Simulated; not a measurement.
# Sr4Cu6S4O4, PBE +U: a self-consistent calculation at fixed positions

Program: an electronic-structure code (development build), plane waves with its own PAW datasets. The cell matches entry 1521705 of the Crystallography Open Database, at 1.012 times its volume per atom.

## Input

Lengths are in Å, energies in eV and positions fractional. Keys for the starting density, mixing and convergence are left out.

```yaml
crystal:
  lattice:
    - [0.0, 0.0, 18.30015043]
    - [-3.93778463, 3.93778463, 0.0]
    - [1.96889231, 1.96889231, -9.15007522]
  atoms:
    - { symbol: Sr, position: [0.0921, 0.5, 0.0] }
    - { symbol: Sr, position: [0.5921, 0.0, 0.0] }
    - { symbol: Sr, position: [0.4079, 0.0, 0.0] }
    - { symbol: Sr, position: [0.9079, 0.5, 0.0] }
    - { symbol: Cu, position: [0.0, 0.0, 0.0], spin: 1.0 }
    - { symbol: Cu, position: [0.5, 0.5, 0.0], spin: -1.0 }
    - { symbol: S, position: [0.171, 0.0, 0.0] }
    - { symbol: S, position: [0.671, 0.5, 0.0] }
    - { symbol: S, position: [0.329, 0.5, 0.0] }
    - { symbol: S, position: [0.829, 0.0, 0.0] }
    - { symbol: Cu, position: [0.0, 0.25, 0.5], spin: 1.0 }
    - { symbol: Cu, position: [0.5, 0.75, 0.5], spin: -1.0 }
    - { symbol: Cu, position: [0.0, 0.75, 0.5], spin: 1.0 }
    - { symbol: Cu, position: [0.5, 0.25, 0.5], spin: -1.0 }
    - { symbol: O, position: [0.25, 0.75, 0.5] }
    - { symbol: O, position: [0.75, 0.25, 0.5] }
    - { symbol: O, position: [0.25, 0.25, 0.5] }
    - { symbol: O, position: [0.75, 0.75, 0.5] }
kpoints:
  mp_grid: { grid: [4, 3, 6], shift: [0.5, 0.0, 0.5] }
magnetization:
  spin_polarized: true
scf:
  occupations: { method: methfessel_paxton, width: 0.0966 }
hamiltonian:
  pseudopotentials: { kind: paw }
  xc: pbe
  hubbard:
    projectors: all-electron-ortho-atomic
    sites: [{ species: Cu, l: d, u_eff: 1.61 }]
basis:
  ecutwfc: 420
```

## Result

- Free energy: -59818.6721 eV per cell, -3323.2596 eV per atom (its zero depends on the PAW datasets)
- Energy extrapolated to zero smearing: -59818.6716 eV per cell
- Valence electrons: 202
- k-points at the start of the run: 24
- Spin: collinear

Electrons near each atom are the smooth valence density's integral over a sphere (radii in Å: Sr 1.40, Cu 1.40, S 1.32, O 0.95). The spheres may overlap, only waves up to 11 Å⁻¹ are summed, and the values aren't ionic charges. The spin moments are the program's own, from other spheres that don't overlap.

| Atom | Electrons | Spin moment, μB |
|---|---|---|
| Sr 1 | 8.12 | 0.00 |
| Sr 2 | 8.12 | 0.00 |
| Sr 3 | 8.12 | 0.00 |
| Sr 4 | 8.12 | 0.00 |
| Cu 5 | 19.01 | 0.33 |
| Cu 6 | 19.01 | -0.33 |
| S 7 | 5.43 | 0.00 |
| S 8 | 5.43 | 0.00 |
| S 9 | 5.43 | 0.00 |
| S 10 | 5.43 | 0.00 |
| Cu 11 | 18.56 | 0.00 |
| Cu 12 | 18.56 | 0.00 |
| Cu 13 | 18.56 | 0.00 |
| Cu 14 | 18.56 | 0.00 |
| O 15 | 5.68 | 0.00 |
| O 16 | 5.68 | 0.00 |
| O 17 | 5.68 | 0.00 |
| O 18 | 5.68 | 0.00 |

Long-wave Fourier components of the smooth valence density, as its integral over the cell times exp(-iG·r), in electrons:

| h k l | d, Å | Re | Im |
|---|---|---|---|
| 2 0 -1 | 9.150 | -11.0 | 0.00 |
| 4 0 -2 | 4.575 | 96.7 | 0.00 |
| 1 1 -1 | 3.850 | 18.8 | 0.00 |
| 1 -1 -1 | 3.850 | 18.8 | 0.00 |
| 1 1 0 | 3.850 | 18.8 | 0.00 |
| 1 -1 0 | 3.850 | 18.8 | 0.00 |
| 3 1 -2 | 3.308 | 21.2 | 0.00 |
| 3 -1 -2 | 3.308 | 21.2 | 0.00 |
| 3 1 -1 | 3.308 | 21.2 | 0.00 |
| 3 -1 -1 | 3.308 | 21.2 | 0.00 |
| 6 0 -3 | 3.050 | -18.5 | 0.00 |
| 0 2 0 | 2.784 | -19.4 | 0.00 |
| 0 0 1 | 2.784 | -19.4 | 0.00 |
| 5 1 -3 | 2.681 | 48.0 | 0.00 |

This state isn't known to be the ground state.
